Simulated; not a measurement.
# Ta6Au2, r2SCAN: a self-consistent calculation at fixed positions

Program: an electronic-structure code (development build), plane waves with its own PAW datasets. The cell matches entry 1510309 of the Crystallography Open Database, at 1.009 times its volume per atom.

## Input

Lengths are in Å, energies in eV and positions fractional. Keys for the starting density, mixing and convergence are left out.

```yaml
crystal:
  lattice:
    - [5.236134, 0.0, 0.0]
    - [0.0, 5.236134, 0.0]
    - [0.0, 0.0, 5.236134]
  atoms:
    - { symbol: Ta, position: [0.25, 0.0, 0.5] }
    - { symbol: Ta, position: [0.5, 0.75, 0.0] }
    - { symbol: Ta, position: [0.75, 0.0, 0.5] }
    - { symbol: Ta, position: [0.5, 0.25, 0.0] }
    - { symbol: Ta, position: [0.0, 0.5, 0.75] }
    - { symbol: Ta, position: [0.0, 0.5, 0.25] }
    - { symbol: Au, position: [0.0, 0.0, 0.0] }
    - { symbol: Au, position: [0.5, 0.5, 0.5] }
kpoints:
  mp_grid: { grid: [4, 4, 4], shift: [0.5, 0.5, 0.5] }
magnetization:
  spin_polarized: false
scf:
  occupations: { method: fermi_dirac }
  lower_state_search: "off"
hamiltonian:
  pseudopotentials: { kind: paw }
  xc: r2scan
basis:
  ecutwfc: 500
```

## Result

- Free energy: -85993.5450 eV per cell, -10749.1931 eV per atom (its zero depends on the PAW datasets)
- Energy extrapolated to zero smearing: -85993.3883 eV per cell
- Valence electrons: 116
- k-points at the start of the run: 4
- Spin: not polarised

Electrons near each atom are the smooth valence density's integral over a sphere (radii in Å: Ta 1.40, Au 1.40). The spheres may overlap, only waves up to 11 Å⁻¹ are summed, and the values aren't ionic charges.

| Atom | Electrons |
|---|---|
| Ta 1 | 11.27 |
| Ta 2 | 11.27 |
| Ta 3 | 11.27 |
| Ta 4 | 11.27 |
| Ta 5 | 11.27 |
| Ta 6 | 11.27 |
| Au 7 | 18.14 |
| Au 8 | 18.14 |

Long-wave Fourier components of the smooth valence density, as its integral over the cell times exp(-iG·r), in electrons:

| h k l | d, Å | Re | Im |
|---|---|---|---|
| 0 1 1 | 3.703 | 11.0 | 0.00 |
| 0 1 -1 | 3.703 | 11.0 | 0.00 |
| 1 0 1 | 3.703 | 11.0 | 0.00 |
| 1 0 -1 | 3.703 | 11.0 | 0.00 |
| 1 1 0 | 3.703 | 11.0 | 0.00 |
| 1 -1 0 | 3.703 | 11.0 | 0.00 |
| 0 0 2 | 2.618 | 31.7 | 0.00 |
| 0 2 0 | 2.618 | 31.7 | 0.00 |
| 2 0 0 | 2.618 | 31.7 | 0.00 |
| 0 1 2 | 2.342 | 18.2 | 0.00 |
| 0 1 -2 | 2.342 | 18.2 | 0.00 |
| 0 2 1 | 2.342 | -18.2 | 0.00 |
| 0 2 -1 | 2.342 | -18.2 | 0.00 |
| 1 0 2 | 2.342 | -18.2 | 0.00 |

This state isn't known to be the ground state.
